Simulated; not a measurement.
# GeBaAg2Se4, a composed functional: a self-consistent calculation at fixed positions

Program: an electronic-structure code (development build), plane waves with its own PAW datasets. The cell is strained, with displaced atoms. It was generated, and needn't be a real material.

## Input

Lengths are in Å, energies in eV and positions fractional. Keys for the starting density, mixing and convergence are left out.

```yaml
crystal:
  lattice:
    - [-3.56827, 3.673138, 4.152491]
    - [3.582839, -3.690923, 4.180602]
    - [3.535021, 3.658613, -4.168143]
  atoms:
    - { symbol: Ge, position: [0.468981, 0.467844, 0.98746] }
    - { symbol: Ba, position: [0.005031, 0.977112, 0.975251] }
    - { symbol: Ag, position: [0.661187, 0.194692, 0.475769] }
    - { symbol: Ag, position: [0.319897, 0.843061, 0.549927] }
    - { symbol: Se, position: [0.845333, 0.879563, 0.379309] }
    - { symbol: Se, position: [0.468081, 0.434709, 0.59827] }
    - { symbol: Se, position: [0.096976, 0.503284, 0.984626] }
    - { symbol: Se, position: [0.544107, 0.161967, 0.026056] }
kpoints:
  mp_grid: { grid: [4, 4, 4], shift: [0.5, 0.5, 0.5] }
magnetization:
  spin_polarized: false
scf:
  occupations: { method: gaussian, width: 0.0159 }
  lower_state_search: "off"
hamiltonian:
  pseudopotentials: { kind: paw }
  xc:
    exchange: { pbe: { weight: 1.0, kappa: 0.482, mu: 0.2227 } }
    correlation: pbe
basis:
  ecutwfc: 420
```

## Result

- Free energy: -47254.2943 eV per cell, -5906.7868 eV per atom (its zero depends on the PAW datasets)
- Energy extrapolated to zero smearing: -47254.2943 eV per cell
- Valence electrons: 126
- k-points at the start of the run: 32
- Spin: not polarised

Electrons near each atom are the smooth valence density's integral over a sphere (radii in Å: Ge 1.40, Ba 1.40, Ag 1.40, Se 1.40). The spheres may overlap, only waves up to 11 Å⁻¹ are summed, and the values aren't ionic charges.

| Atom | Electrons |
|---|---|
| Ge 1 | 12.98 |
| Ba 2 | 7.30 |
| Ag 3 | 18.19 |
| Ag 4 | 17.94 |
| Se 5 | 14.98 |
| Se 6 | 15.14 |
| Se 7 | 14.94 |
| Se 8 | 15.19 |

Long-wave Fourier components of the smooth valence density, as the integral over the cell of the density times exp(-iG·r), in electrons:

| h k l | d, Å | Re | Im |
|---|---|---|---|
| 0 1 -1 | 5.516 | -24.5 | 1.84 |
| 1 0 0 | 5.493 | -28.8 | 1.08 |
| 0 1 0 | 5.421 | 0.29 | -10.8 |
| 1 0 -1 | 5.403 | -4.11 | -1.68 |
| 1 -1 0 | 5.130 | -8.38 | -8.53 |
| 0 0 1 | 5.084 | -7.25 | 2.06 |
| 1 1 -1 | 4.167 | -33.3 | 0.16 |
| 1 -1 1 | 3.666 | 6.50 | 1.31 |
| 1 -1 -1 | 3.559 | 3.15 | 4.33 |
| 0 2 -1 | 3.243 | 31.4 | -31.2 |
| 2 0 -1 | 3.226 | 35.1 | -29.6 |
| 1 1 -2 | 3.223 | 30.4 | 35.1 |
| 1 1 0 | 3.222 | 23.2 | 38.8 |
| 1 -2 1 | 3.050 | 1.77 | -27.1 |

This state isn't known to be the ground state.
